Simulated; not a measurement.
# Se4Ce2Rb2, r2SCAN: a self-consistent calculation at fixed positions

Program: an electronic-structure code (development build), plane waves with its own PAW datasets. The cell is a slab in vacuum. It was generated, and needn't be a real material.

## Input

Lengths are in Å, energies in eV and positions fractional. Keys for the starting density, mixing and convergence are left out.

```yaml
crystal:
  lattice:
    - [4.442617, 0.0, 0.0]
    - [0.008427, -8.370102, 0.0]
    - [0.0, 0.0, 22.47200426]
  atoms:
    - { symbol: Se, position: [0.676159, 0.79321, 0.4801555] }
    - { symbol: Se, position: [0.152127, 0.941342, 0.62175159] }
    - { symbol: Se, position: [0.14381, 0.400884, 0.46079902] }
    - { symbol: Se, position: [0.611752, 0.54087, 0.6157697] }
    - { symbol: Ce, position: [0.661222, 0.504215, 0.39958512] }
    - { symbol: Ce, position: [0.14332, 0.684944, 0.55850663] }
    - { symbol: Rb, position: [0.094042, 0.01894, 0.37824842] }
    - { symbol: Rb, position: [0.619069, 0.149608, 0.55689456] }
kpoints:
  mp_grid: { grid: [4, 2, 1], shift: [0.0, 0.5, 0.0] }
magnetization:
  spin_polarized: false
scf:
  occupations: { method: gaussian, width: 0.1486 }
  lower_state_search: standard
hamiltonian:
  pseudopotentials: { kind: paw }
  xc: r2scan
efield:
  axis: 3
  dipole_correction: true
  amplitude: -0.066
basis:
  ecutwfc: 500
```

## Result

- Free energy: -41656.8645 eV per cell, -5207.1081 eV per atom (its zero depends on the PAW datasets)
- Energy extrapolated to zero smearing: -41656.8004 eV per cell
- Valence electrons: 106
- k-points at the start of the run: 4
- Spin: not polarised

Electrons near each atom are the smooth valence density's integral over a sphere (radii in Å: Se 1.40, Ce 1.40, Rb 1.40). The spheres may overlap, only waves up to 11 Å⁻¹ are summed, and the values aren't ionic charges.

| Atom | Electrons |
|---|---|
| Se 1 | 15.07 |
| Se 2 | 15.05 |
| Se 3 | 15.16 |
| Se 4 | 15.01 |
| Ce 5 | 9.30 |
| Ce 6 | 9.35 |
| Rb 7 | 7.45 |
| Rb 8 | 7.49 |

Long-wave Fourier components of the smooth valence density, as its integral over the cell times exp(-iG·r), in electrons:

| h k l | d, Å | Re | Im |
|---|---|---|---|
| 0 0 1 | 22.472 | -89.5 | 10.2 |
| 0 0 2 | 11.236 | 49.3 | -14.1 |
| 0 1 0 | 8.370 | -10.7 | 17.6 |
| 0 1 1 | 7.844 | 2.33 | -11.7 |
| 0 1 -1 | 7.844 | 18.9 | -18.5 |
| 0 0 3 | 7.491 | -6.55 | 8.42 |
| 0 1 2 | 6.712 | 2.36 | 2.52 |
| 0 1 -2 | 6.712 | -22.0 | 15.3 |
| 0 0 4 | 5.618 | -19.7 | 4.51 |
| 0 1 3 | 5.582 | -2.73 | 6.10 |
| 0 1 -3 | 5.582 | 17.2 | -11.3 |
| 0 1 4 | 4.665 | 0.94 | -10.6 |
| 0 1 -4 | 4.665 | -5.86 | 9.51 |
| 0 0 5 | 4.494 | 22.5 | -18.3 |

This state isn't known to be the ground state.
